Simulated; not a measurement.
# Ag2As4Ce2, a composed functional: a self-consistent calculation at fixed positions

Program: an electronic-structure code (development build), plane waves with its own PAW datasets. The cell is strained, with displaced atoms. It was generated, and needn't be a real material.

## Input

Lengths are in Å, energies in eV and positions fractional. Keys for the starting density, mixing and convergence are left out.

```yaml
crystal:
  lattice:
    - [4.021903, -0.00115, -0.003004]
    - [-0.00115, 4.022949, 0.002468]
    - [-0.007755, 0.006372, 10.38579]
  atoms:
    - { symbol: Ag, position: [0.757107, 0.233898, 0.001037] }
    - { symbol: Ag, position: [0.254942, 0.75435, 0.006456] }
    - { symbol: As, position: [0.225729, 0.252871, 0.180696] }
    - { symbol: As, position: [0.723477, 0.759578, 0.825046] }
    - { symbol: Ce, position: [0.250962, 0.241847, 0.721803] }
    - { symbol: Ce, position: [0.759106, 0.746337, 0.270991] }
    - { symbol: As, position: [0.736548, 0.227848, 0.508789] }
    - { symbol: As, position: [0.24686, 0.765191, 0.498352] }
kpoints:
  mp_grid: { grid: [5, 5, 2], shift: [0.5, 0.5, 0.5] }
magnetization:
  spin_polarized: false
scf:
  occupations: { method: cold, width: 0.0167 }
  lower_state_search: "off"
hamiltonian:
  pseudopotentials: { kind: paw }
  xc:
    exchange: { pbe: { weight: 1.0, kappa: 0.523, mu: 0.1005 } }
    correlation: lda
basis:
  ecutwfc: 420
```

## Result

- Free energy: -47439.3635 eV per cell, -5929.9204 eV per atom (its zero depends on the PAW datasets)
- Energy extrapolated to zero smearing: -47439.3635 eV per cell
- Valence electrons: 122
- k-points at the start of the run: 25
- Spin: not polarised

Electrons near each atom are the smooth valence density's integral over a sphere (radii in Å: Ag 1.40, As 1.40, Ce 1.40). The spheres may overlap, only waves up to 11 Å⁻¹ are summed, and the values aren't ionic charges.

| Atom | Electrons |
|---|---|
| Ag 1 | 18.22 |
| Ag 2 | 18.22 |
| As 3 | 14.24 |
| As 4 | 14.20 |
| Ce 5 | 9.39 |
| Ce 6 | 9.38 |
| As 7 | 14.04 |
| As 8 | 14.04 |

Long-wave Fourier components of the smooth valence density, as its integral over the cell times exp(-iG·r), in electrons:

| h k l | d, Å | Re | Im |
|---|---|---|---|
| 0 0 1 | 10.386 | 17.0 | -0.52 |
| 0 0 2 | 5.193 | 26.4 | -2.86 |
| 0 1 0 | 4.023 | 5.39 | 0.11 |
| 1 0 0 | 4.022 | -0.37 | -0.09 |
| 0 1 1 | 3.753 | -7.63 | 1.97 |
| 1 0 -1 | 3.752 | 10.0 | 4.46 |
| 0 1 -1 | 3.750 | 6.39 | -0.68 |
| 1 0 1 | 3.749 | -8.47 | -3.03 |
| 0 0 3 | 3.462 | -10.5 | 1.04 |
| 0 1 2 | 3.182 | -16.3 | 0.94 |
| 1 0 -2 | 3.182 | 18.2 | 2.81 |
| 0 1 -2 | 3.178 | 23.7 | 0.24 |
| 1 0 2 | 3.177 | -19.6 | -2.01 |
| 1 -1 0 | 2.845 | -16.3 | 4.50 |

This state isn't known to be the ground state.
